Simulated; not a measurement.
# Ge4N4O2, r2SCAN: a self-consistent calculation at fixed positions

Program: an electronic-structure code (development build), plane waves with its own PAW datasets. The cell matches entry 1001307 of the Crystallography Open Database, at 1.003 times its volume per atom.

## Input

Lengths are in Å, energies in eV and positions fractional. Keys for the starting density, mixing and convergence are left out.

```yaml
crystal:
  lattice:
    - [4.66184085, 2.87617814, 0.0]
    - [4.66184085, -2.87617814, 0.0]
    - [0.0, 0.0, -5.10675513]
  atoms:
    - { symbol: Ge, position: [0.322, 0.028, 0.656] }
    - { symbol: Ge, position: [0.678, 0.972, 0.156] }
    - { symbol: Ge, position: [0.972, 0.678, 0.656] }
    - { symbol: Ge, position: [0.028, 0.322, 0.156] }
    - { symbol: "N", position: [0.342, 0.068, 0.334] }
    - { symbol: "N", position: [0.658, 0.932, 0.834] }
    - { symbol: "N", position: [0.932, 0.658, 0.334] }
    - { symbol: "N", position: [0.068, 0.342, 0.834] }
    - { symbol: O, position: [0.256, 0.744, 0.77] }
    - { symbol: O, position: [0.744, 0.256, 0.27] }
kpoints:
  mp_grid: { grid: [4, 4, 4], shift: [0.5, 0.5, 0.5] }
magnetization:
  spin_polarized: false
scf:
  occupations: { method: fermi_dirac, width: 0.0148 }
  lower_state_search: "off"
hamiltonian:
  pseudopotentials: { kind: paw }
  xc: r2scan
basis:
  ecutwfc: 500
```

## Result

- Free energy: -19887.7079 eV per cell, -1988.7708 eV per atom (its zero depends on the PAW datasets)
- Energy extrapolated to zero smearing: -19887.7079 eV per cell
- Valence electrons: 88
- k-points at the start of the run: 12
- Spin: not polarised

Electrons near each atom are the smooth valence density's integral over a sphere (radii in Å: Ge 1.40, N 1.02, O 0.95). The spheres may overlap, only waves up to 11 Å⁻¹ are summed, and the values aren't ionic charges.

| Atom | Electrons |
|---|---|
| Ge 1 | 14.49 |
| Ge 2 | 14.49 |
| Ge 3 | 14.49 |
| Ge 4 | 14.49 |
| N 5 | 5.26 |
| N 6 | 5.26 |
| N 7 | 5.26 |
| N 8 | 5.26 |
| O 9 | 5.73 |
| O 10 | 5.73 |

Long-wave Fourier components of the smooth valence density, as its integral over the cell times exp(-iG·r), in electrons:

| h k l | d, Å | Re | Im |
|---|---|---|---|
| 0 1 0 | 4.896 | 15.4 | 0.00 |
| 1 0 0 | 4.896 | 15.4 | 0.00 |
| 1 1 0 | 4.662 | -30.7 | 0.00 |
| 0 1 1 | 3.534 | -19.2 | -8.70 |
| 0 1 -1 | 3.534 | 19.2 | -8.70 |
| 1 0 1 | 3.534 | 19.2 | 8.70 |
| 1 0 -1 | 3.534 | -19.2 | 8.70 |
| 1 -1 0 | 2.876 | -21.0 | 0.00 |
| 1 2 0 | 2.734 | -28.2 | 0.00 |
| 2 1 0 | 2.734 | -28.2 | 0.00 |
| 0 0 2 | 2.553 | -27.0 | -19.3 |
| 1 -1 1 | 2.506 | 16.7 | 24.6 |
| 1 -1 -1 | 2.506 | -16.7 | 24.6 |
| 0 2 0 | 2.448 | -0.89 | 0.00 |

This state isn't known to be the ground state.
